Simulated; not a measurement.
# Co2Dy2Si4, PBE: a self-consistent calculation at fixed positions

Program: an electronic-structure code (development build), plane waves with its own PAW datasets. The cell matches entry 1541018 of the Crystallography Open Database, at 1.022 times its volume per atom.

## Input

Lengths are in Å, energies in eV and positions fractional. Keys for the starting density, mixing and convergence are left out.

```yaml
crystal:
  lattice:
    - [2.00849875, 8.17148752, 0.0]
    - [2.00849875, -8.17148752, 0.0]
    - [0.0, 0.0, -3.97066303]
  atoms:
    - { symbol: Co, position: [0.66, 0.34, 0.25] }
    - { symbol: Co, position: [0.34, 0.66, 0.75] }
    - { symbol: Dy, position: [0.102, 0.898, 0.75] }
    - { symbol: Dy, position: [0.898, 0.102, 0.25] }
    - { symbol: Si, position: [0.473, 0.527, 0.75] }
    - { symbol: Si, position: [0.527, 0.473, 0.25] }
    - { symbol: Si, position: [0.252, 0.748, 0.25] }
    - { symbol: Si, position: [0.748, 0.252, 0.75] }
kpoints:
  mp_grid: { grid: [5, 5, 5], shift: [0.0, 0.0, 0.0] }
magnetization:
  spin_polarized: true
scf:
  occupations: { method: fermi_dirac }
hamiltonian:
  pseudopotentials: { kind: paw }
  xc: pbe
basis:
  ecutwfc: 420
```

## Result

- Free energy: -34010.6845 eV per cell, -4251.3356 eV per atom (its zero depends on the PAW datasets)
- Energy extrapolated to zero smearing: -34010.4788 eV per cell
- Valence electrons: 90
- k-points at the start of the run: 27
- Spin: collinear
- Total spin moment of the cell: about 9.8 μB

Electrons near each atom are the smooth valence density's integral over a sphere (radii in Å: Co 1.39, Dy 1.40, Si 1.40). The spheres may overlap, only waves up to 11 Å⁻¹ are summed, and the values aren't ionic charges. The spin moments are the program's own, from other spheres that don't overlap.

| Atom | Electrons | Spin moment, μB |
|---|---|---|
| Co 1 | 17.01 | 0.15 |
| Co 2 | 17.01 | 0.15 |
| Dy 3 | 17.86 | 4.74 |
| Dy 4 | 17.86 | 4.74 |
| Si 5 | 4.06 | -0.01 |
| Si 6 | 4.06 | -0.01 |
| Si 7 | 3.43 | -0.01 |
| Si 8 | 3.43 | -0.01 |

Long-wave Fourier components of the smooth valence density, as its integral over the cell times exp(-iG·r), in electrons:

| h k l | d, Å | Re | Im |
|---|---|---|---|
| 1 -1 0 | 8.171 | -3.64 | 0.00 |
| 2 -2 0 | 4.086 | -36.5 | 0.00 |
| 0 1 0 | 3.901 | 4.62 | 0.00 |
| 1 0 0 | 3.901 | 4.62 | 0.00 |
| 1 -1 1 | 3.571 | 1.11 | 0.00 |
| 1 -1 -1 | 3.571 | -1.11 | 0.00 |
| 1 -2 0 | 3.233 | 14.7 | 0.00 |
| 2 -1 0 | 3.233 | 14.7 | 0.00 |
| 2 -2 1 | 2.848 | 30.9 | 0.00 |
| 2 -2 -1 | 2.848 | -30.9 | 0.00 |
| 0 1 1 | 2.783 | -33.2 | 0.00 |
| 0 1 -1 | 2.783 | 33.2 | 0.00 |
| 1 0 1 | 2.783 | 33.2 | 0.00 |
| 1 0 -1 | 2.783 | -33.2 | 0.00 |

This state isn't known to be the ground state. An open f shell has many self-consistent states, and a run often ends in a higher one.
